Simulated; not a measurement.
# Sr2Al2Br2, r2SCAN: a self-consistent calculation at fixed positions

Program: an electronic-structure code (development build), plane waves with its own PAW datasets. The cell is a known structure type with other elements put in, at an estimated volume. It was generated, and needn't be a real material.

## Input

Lengths are in Å, energies in eV and positions fractional. Keys for the starting density, mixing and convergence are left out.

```yaml
crystal:
  lattice:
    - [4.39344, 0.0, 0.0]
    - [0.0, 4.39344, 0.0]
    - [0.0, 0.0, 7.528956]
  atoms:
    - { symbol: Sr, position: [0.0, 0.5, 0.155] }
    - { symbol: Sr, position: [0.5, 0.0, 0.845] }
    - { symbol: Al, position: [0.0, 0.0, 0.0] }
    - { symbol: Al, position: [0.5, 0.5, 0.0] }
    - { symbol: Br, position: [0.0, 0.5, 0.68] }
    - { symbol: Br, position: [0.5, 0.0, 0.32] }
kpoints:
  mp_grid: { grid: [4, 4, 3], shift: [0.5, 0.5, 0.5] }
magnetization:
  spin_polarized: false
scf:
  occupations: { method: fermi_dirac }
  lower_state_search: "off"
hamiltonian:
  pseudopotentials: { kind: paw }
  xc: r2scan
basis:
  ecutwfc: 500
```

## Result

- Free energy: -13771.0005 eV per cell, -2295.1668 eV per atom (its zero depends on the PAW datasets)
- Energy extrapolated to zero smearing: -13770.9488 eV per cell
- Valence electrons: 40
- k-points at the start of the run: 6
- Spin: not polarised

Electrons near each atom are the smooth valence density's integral over a sphere (radii in Å: Sr 1.40, Al 1.40, Br 1.40). The spheres may overlap, only waves up to 11 Å⁻¹ are summed, and the values aren't ionic charges.

| Atom | Electrons |
|---|---|
| Sr 1 | 8.58 |
| Sr 2 | 8.58 |
| Al 3 | 2.54 |
| Al 4 | 2.54 |
| Br 5 | 6.07 |
| Br 6 | 6.07 |

Long-wave Fourier components of the smooth valence density, as its integral over the cell times exp(-iG·r), in electrons:

| h k l | d, Å | Re | Im |
|---|---|---|---|
| 0 0 1 | 7.529 | 9.24 | 0.00 |
| 0 1 1 | 3.795 | 0.00 | 2.38 |
| 0 1 -1 | 3.795 | 0.00 | -2.38 |
| 1 0 1 | 3.795 | 0.00 | -2.38 |
| 1 0 -1 | 3.795 | 0.00 | 2.38 |
| 0 0 2 | 3.764 | -6.76 | 0.00 |
| 1 1 0 | 3.107 | -14.6 | 0.00 |
| 1 -1 0 | 3.107 | -14.6 | 0.00 |
| 1 1 1 | 2.872 | -1.94 | 0.00 |
| 1 1 -1 | 2.872 | -1.94 | 0.00 |
| 1 -1 1 | 2.872 | -1.94 | 0.00 |
| 1 -1 -1 | 2.872 | -1.94 | 0.00 |
| 0 1 2 | 2.859 | 0.00 | 12.2 |
| 0 1 -2 | 2.859 | 0.00 | -12.2 |

This state isn't known to be the ground state.
